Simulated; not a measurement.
# BrBi2O4La, PBE: a self-consistent calculation at fixed positions

Program: an electronic-structure code (development build), plane waves with its own PAW datasets. The cell is a known structure type with other elements put in, then strained and with its atoms displaced. It was generated, and needn't be a real material.

## Input

Lengths are in Å, energies in eV and positions fractional. Keys for the starting density, mixing and convergence are left out.

```yaml
crystal:
  lattice:
    - [3.878088, -0.030218, -0.042436]
    - [-0.030218, 3.804576, 0.012641]
    - [-0.100663, 0.029987, 9.253691]
  atoms:
    - { symbol: Br, position: [0.002848, 0.995434, 0.501706] }
    - { symbol: Bi, position: [0.488617, 0.516746, 0.733514] }
    - { symbol: Bi, position: [0.504268, 0.512109, 0.265912] }
    - { symbol: O, position: [0.490596, 0.992853, 0.848678] }
    - { symbol: O, position: [0.022908, 0.506976, 0.846504] }
    - { symbol: O, position: [0.492476, 0.007531, 0.148188] }
    - { symbol: O, position: [0.99188, 0.499209, 0.146572] }
    - { symbol: La, position: [0.991085, 0.991693, 0.008223] }
kpoints:
  mp_grid: { grid: [5, 5, 2], shift: [0.0, 0.5, 0.0] }
magnetization:
  spin_polarized: false
scf:
  occupations: { method: fermi_dirac }
  lower_state_search: "off"
hamiltonian:
  pseudopotentials: { kind: paw }
  xc: pbe
basis:
  ecutwfc: 420
```

## Result

- Free energy: -36100.5232 eV per cell, -4512.5654 eV per atom (its zero depends on the PAW datasets)
- Energy extrapolated to zero smearing: -36100.5232 eV per cell
- Valence electrons: 72
- k-points at the start of the run: 26
- Spin: not polarised

Electrons near each atom are the smooth valence density's integral over a sphere (radii in Å: Br 1.40, Bi 1.40, O 0.95, La 1.40). The spheres may overlap, only waves up to 11 Å⁻¹ are summed, and the values aren't ionic charges.

| Atom | Electrons |
|---|---|
| Br 1 | 6.07 |
| Bi 2 | 12.86 |
| Bi 3 | 12.78 |
| O 4 | 5.75 |
| O 5 | 5.75 |
| O 6 | 5.78 |
| O 7 | 5.77 |
| La 8 | 8.54 |

Long-wave Fourier components of the smooth valence density, as its integral over the cell times exp(-iG·r), in electrons:

| h k l | d, Å | Re | Im |
|---|---|---|---|
| 0 0 1 | 9.252 | 14.3 | -0.16 |
| 0 0 2 | 4.626 | -16.3 | -1.07 |
| 1 0 0 | 3.877 | -9.41 | -1.19 |
| 0 1 0 | 3.804 | -9.28 | 2.33 |
| 1 0 -1 | 3.604 | 1.80 | 0.03 |
| 1 0 1 | 3.548 | 5.23 | -0.36 |
| 0 1 1 | 3.526 | 2.72 | -0.19 |
| 0 1 -1 | 3.511 | 4.32 | 0.39 |
| 0 0 3 | 3.084 | -11.4 | -1.37 |
| 1 0 -2 | 3.004 | 21.6 | 1.33 |
| 0 1 2 | 2.947 | 21.3 | -1.44 |
| 1 0 2 | 2.940 | 22.5 | 0.31 |
| 0 1 -2 | 2.929 | 22.2 | -0.80 |
| 1 -1 0 | 2.737 | 2.87 | 1.25 |

This state isn't known to be the ground state.
